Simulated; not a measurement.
# IrV, a composed functional: a self-consistent calculation at fixed positions

Program: an electronic-structure code (development build), plane waves with its own PAW datasets. The system is an isolated atom, molecule or cluster in a periodic box.

## Input

Lengths are in Å, energies in eV and positions fractional. Keys for the starting density, mixing and convergence are left out.

```yaml
crystal:
  lattice:
    - [10.076442, 0.0, 0.0]
    - [0.0, 14.644756, 0.0]
    - [0.0, 0.0, 11.010317]
  atoms:
    - { symbol: Ir, position: [0.520727766, 0.338078041, 0.428777238], spin: 3.0 }
    - { symbol: V, position: [0.479272234, 0.661921959, 0.571222762], spin: 3.0 }
kpoints:
  mp_grid: { grid: [1, 1, 1], shift: [0.0, 0.0, 0.0] }
magnetization:
  spin_polarized: true
scf:
  occupations: { method: fermi_dirac, width: 0.0511 }
hamiltonian:
  pseudopotentials: { kind: paw }
  xc: { exchange: r2scan, correlation: pbe }
basis:
  ecutwfc: 500
```

## Result

- Free energy: -14851.6109 eV per cell, -7425.8054 eV per atom (its zero depends on the PAW datasets)
- Energy extrapolated to zero smearing: -14851.5818 eV per cell
- Valence electrons: 30
- k-points at the start of the run: 1
- Spin: collinear
- Total spin moment of the cell: about 7.5 μB

Electrons near each atom are the smooth valence density's integral over a sphere (radii in Å: Ir 1.40, V 1.40). The spheres may overlap, only waves up to 11 Å⁻¹ are summed, and the values aren't ionic charges. The spin moments are the program's own, from other spheres that don't overlap.

| Atom | Electrons | Spin moment, μB |
|---|---|---|
| Ir 1 | 15.32 | 2.74 |
| V 2 | 11.60 | 4.47 |

Long-wave Fourier components of the smooth valence density, as its integral over the cell times exp(-iG·r), in electrons:

| h k l | d, Å | Re | Im |
|---|---|---|---|
| 0 1 0 | 14.645 | -15.4 | -3.57 |
| 0 0 1 | 11.010 | -25.9 | -1.78 |
| 1 0 0 | 10.076 | -28.2 | 0.53 |
| 0 1 1 | 8.800 | 2.96 | 3.89 |
| 0 1 -1 | 8.800 | 23.6 | 2.14 |
| 1 1 0 | 8.301 | 17.5 | 3.02 |
| 1 -1 0 | 8.301 | 11.4 | -3.54 |
| 1 0 1 | 7.433 | 25.9 | 1.19 |
| 1 0 -1 | 7.433 | 22.8 | -2.08 |
| 0 2 0 | 7.322 | -12.1 | 3.31 |
| 1 1 1 | 6.628 | -6.23 | -3.53 |
| 1 1 -1 | 6.628 | -24.1 | -1.56 |
| 1 -1 1 | 6.628 | -20.4 | 2.35 |
| 1 -1 -1 | 6.628 | 0.64 | 3.61 |

This state isn't known to be the ground state.
